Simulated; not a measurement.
# RbO8AuSe2, PBE with spin-orbit coupling: a self-consistent calculation at fixed positions

Program: an electronic-structure code (development build), plane waves with its own PAW datasets. The cell is strained, with displaced atoms. It was generated, and needn't be a real material.

## Input

Lengths are in Å, energies in eV and positions fractional. Keys for the starting density, mixing and convergence are left out.

```yaml
crystal:
  lattice:
    - [0.056832, 5.238742, 0.085408]
    - [5.411255, -2.560725, 0.099101]
    - [3.147131, -0.072355, -6.578883]
  atoms:
    - { symbol: Rb, position: [0.521372, 0.009829, 0.504901] }
    - { symbol: O, position: [0.670453, 0.34083, 0.076401] }
    - { symbol: O, position: [0.322932, 0.647033, 0.927153] }
    - { symbol: Au, position: [0.004442, 0.990986, 0.002069] }
    - { symbol: O, position: [0.36712, 0.226474, 0.793581] }
    - { symbol: O, position: [0.147547, 0.77288, 0.197197] }
    - { symbol: O, position: [0.628477, 0.758119, 0.206699] }
    - { symbol: O, position: [0.866376, 0.231687, 0.791207] }
    - { symbol: Se, position: [0.730021, 0.406494, 0.833134] }
    - { symbol: Se, position: [0.303022, 0.62453, 0.153958] }
    - { symbol: O, position: [0.865614, 0.707888, 0.666437] }
    - { symbol: O, position: [0.123573, 0.291647, 0.338441] }
kpoints:
  mp_grid: { grid: [4, 4, 3], shift: [0.5, 0.0, 0.5] }
magnetization:
  noncollinear: true
  spin_orbit: true
scf:
  occupations: { method: gaussian, width: 0.0146 }
hamiltonian:
  pseudopotentials: { kind: paw_fr }
  xc: pbe
basis:
  ecutwfc: 420
```

## Result

- Free energy: -31919.6035 eV per cell, -2659.9670 eV per atom (its zero depends on the PAW datasets)
- Energy extrapolated to zero smearing: -31919.6035 eV per cell
- Valence electrons: 108
- k-points at the start of the run: 24
- Spin: spinor wavefunctions, with every site's spin moment under 0.01 μB

Electrons near each atom are the smooth valence density's integral over a sphere (radii in Å: Rb 1.40, O 0.95, Au 1.40, Se 1.40). The spheres may overlap, only waves up to 11 Å⁻¹ are summed, and the values aren't ionic charges.

| Atom | Electrons |
|---|---|
| Rb 1 | 7.46 |
| O 2 | 5.70 |
| O 3 | 5.79 |
| Au 4 | 18.06 |
| O 5 | 5.63 |
| O 6 | 6.02 |
| O 7 | 5.78 |
| O 8 | 5.87 |
| Se 9 | 18.00 |
| Se 10 | 18.43 |
| O 11 | 5.77 |
| O 12 | 5.58 |

Long-wave Fourier components of the smooth valence density, as its integral over the cell times exp(-iG·r), in electrons:

| h k l | d, Å | Re | Im |
|---|---|---|---|
| 0 0 1 | 6.656 | 35.3 | 0.69 |
| 0 1 1 | 5.102 | 16.3 | 1.74 |
| 0 1 0 | 4.966 | -5.12 | 2.14 |
| 1 0 0 | 4.696 | 4.94 | 0.72 |
| 1 -1 0 | 4.570 | -2.15 | -0.46 |
| 1 -1 -1 | 4.215 | -15.7 | -0.77 |
| 1 0 1 | 4.175 | -13.9 | -0.14 |
| 1 0 -1 | 3.570 | 29.0 | -3.94 |
| 0 1 2 | 3.505 | 46.5 | -0.54 |
| 1 -1 1 | 3.438 | 26.1 | -1.44 |
| 0 1 -1 | 3.374 | -22.8 | 4.04 |
| 0 0 2 | 3.328 | -7.02 | -1.93 |
| 1 -1 -2 | 3.018 | 2.88 | 0.20 |
| 1 1 1 | 2.998 | 42.5 | -4.13 |

This state isn't known to be the ground state.
